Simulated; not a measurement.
# Sc4Pr2, PBE: a self-consistent calculation at fixed positions

Program: an electronic-structure code (development build), plane waves with its own PAW datasets. The cell is a known structure type with other elements put in, then strained and with its atoms displaced. It was generated, and needn't be a real material.

## Input

Lengths are in Å, energies in eV and positions fractional. Keys for the starting density, mixing and convergence are left out.

```yaml
crystal:
  lattice:
    - [0.009723, 4.09695, 4.090727]
    - [4.076158, 0.020995, 4.079455]
    - [4.088351, 4.097871, 0.008803]
  atoms:
    - { symbol: Sc, position: [0.66746, 0.623229, 0.584287] }
    - { symbol: Sc, position: [0.133805, 0.626041, 0.619135] }
    - { symbol: Sc, position: [0.607359, 0.58872, 0.160936] }
    - { symbol: Sc, position: [0.645913, 0.122029, 0.621844] }
    - { symbol: Pr, position: [0.031023, 0.018355, 0.956329] }
    - { symbol: Pr, position: [0.230755, 0.24831, 0.306246] }
kpoints:
  mp_grid: { grid: [4, 4, 4], shift: [0.0, 0.0, 0.0] }
magnetization:
  spin_polarized: false
scf:
  occupations: { method: fermi_dirac, width: 0.1337 }
  lower_state_search: "off"
hamiltonian:
  pseudopotentials: { kind: paw }
  xc: pbe
basis:
  ecutwfc: 420
```

## Result

- Free energy: -22409.0686 eV per cell, -3734.8448 eV per atom (its zero depends on the PAW datasets)
- Energy extrapolated to zero smearing: -22408.3268 eV per cell
- Valence electrons: 70
- k-points at the start of the run: 36
- Spin: not polarised

Electrons near each atom are the smooth valence density's integral over a sphere (radii in Å: Sc 1.40, Pr 1.40). The spheres may overlap, only waves up to 11 Å⁻¹ are summed, and the values aren't ionic charges.

| Atom | Electrons |
|---|---|
| Sc 1 | 9.84 |
| Sc 2 | 9.85 |
| Sc 3 | 9.83 |
| Sc 4 | 9.84 |
| Pr 5 | 10.60 |
| Pr 6 | 10.65 |

Long-wave Fourier components of the smooth valence density, as its integral over the cell times exp(-iG·r), in electrons:

| h k l | d, Å | Re | Im |
|---|---|---|---|
| 1 1 1 | 4.728 | -1.09 | -3.55 |
| 0 0 1 | 4.715 | -9.87 | 2.83 |
| 1 0 0 | 4.713 | -0.50 | 2.52 |
| 0 1 0 | 4.696 | -4.24 | 0.60 |
| 1 0 1 | 4.087 | 0.29 | 2.52 |
| 1 1 0 | 4.081 | 1.73 | -2.90 |
| 0 1 1 | 4.077 | 2.42 | 4.29 |
| 2 1 1 | 2.895 | 10.4 | 0.34 |
| 1 1 2 | 2.894 | 9.81 | -2.83 |
| 1 0 -1 | 2.885 | 8.88 | -5.37 |
| 1 2 1 | 2.883 | 10.1 | 0.35 |
| 0 1 -1 | 2.881 | 10.2 | -4.46 |
| 1 -1 0 | 2.879 | 10.3 | -1.03 |
| 2 1 2 | 2.470 | 10.3 | -10.4 |

This state isn't known to be the ground state.
